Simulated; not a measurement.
# Cu2Al2Br8, BLYP: a self-consistent calculation at fixed positions

Program: an electronic-structure code (development build), plane waves with its own PAW datasets. The cell matches entry 4322712 of the Crystallography Open Database, at 0.993 times its volume per atom.

## Input

Lengths are in Å, energies in eV and positions fractional. Keys for the starting density, mixing and convergence are left out.

```yaml
crystal:
  lattice:
    - [5.7185534, 0.0, 0.0]
    - [0.0, 5.7185534, 0.0]
    - [0.0, 0.0, 10.57953828]
  atoms:
    - { symbol: Cu, position: [0.5, 0.5, 0.5] }
    - { symbol: Cu, position: [0.5, 0.5, 0.0] }
    - { symbol: Al, position: [0.5, 0.0, 0.25] }
    - { symbol: Al, position: [0.0, 0.5, 0.75] }
    - { symbol: Br, position: [0.74091, 0.22883, 0.37257] }
    - { symbol: Br, position: [0.22883, 0.25909, 0.62743] }
    - { symbol: Br, position: [0.25909, 0.77117, 0.37257] }
    - { symbol: Br, position: [0.77117, 0.74091, 0.62743] }
    - { symbol: Br, position: [0.74091, 0.77117, 0.12743] }
    - { symbol: Br, position: [0.22883, 0.74091, 0.87257] }
    - { symbol: Br, position: [0.25909, 0.22883, 0.12743] }
    - { symbol: Br, position: [0.77117, 0.25909, 0.87257] }
kpoints:
  mp_grid: { grid: [3, 3, 2], shift: [0.0, 0.0, 0.0] }
magnetization:
  spin_polarized: false
scf:
  occupations: { method: fermi_dirac }
  lower_state_search: "off"
hamiltonian:
  pseudopotentials: { kind: paw }
  xc: blyp
basis:
  ecutwfc: 420
```

## Result

- Free energy: -36718.9796 eV per cell, -3059.9150 eV per atom (its zero depends on the PAW datasets)
- Energy extrapolated to zero smearing: -36718.9796 eV per cell
- Valence electrons: 100
- k-points at the start of the run: 6
- Spin: not polarised

Electrons near each atom are the smooth valence density's integral over a sphere (radii in Å: Cu 1.40, Al 1.40, Br 1.40). The spheres may overlap, only waves up to 11 Å⁻¹ are summed, and the values aren't ionic charges.

| Atom | Electrons |
|---|---|
| Cu 1 | 18.43 |
| Cu 2 | 18.43 |
| Al 3 | 2.50 |
| Al 4 | 2.50 |
| Br 5 | 6.18 |
| Br 6 | 6.18 |
| Br 7 | 6.18 |
| Br 8 | 6.18 |
| Br 9 | 6.18 |
| Br 10 | 6.18 |
| Br 11 | 6.18 |
| Br 12 | 6.18 |

Long-wave Fourier components of the smooth valence density, as its integral over the cell times exp(-iG·r), in electrons:

| h k l | d, Å | Re | Im |
|---|---|---|---|
| 0 1 0 | 5.719 | -33.2 | 0.00 |
| 1 0 0 | 5.719 | -33.2 | 0.00 |
| 0 0 2 | 5.290 | 29.8 | 0.00 |
| 0 1 1 | 5.031 | 0.00 | -5.77 |
| 0 1 -1 | 5.031 | 0.00 | 5.77 |
| 1 0 1 | 5.031 | 0.00 | 5.77 |
| 1 0 -1 | 5.031 | 0.00 | -5.77 |
| 1 1 0 | 4.044 | 30.1 | 0.00 |
| 1 -1 0 | 4.044 | 30.1 | 0.00 |
| 0 1 2 | 3.883 | -31.9 | 0.00 |
| 0 1 -2 | 3.883 | -31.9 | 0.00 |
| 1 0 2 | 3.883 | -31.9 | 0.00 |
| 1 0 -2 | 3.883 | -31.9 | 0.00 |
| 1 1 2 | 3.212 | 31.2 | 25.6 |

This state isn't known to be the ground state.
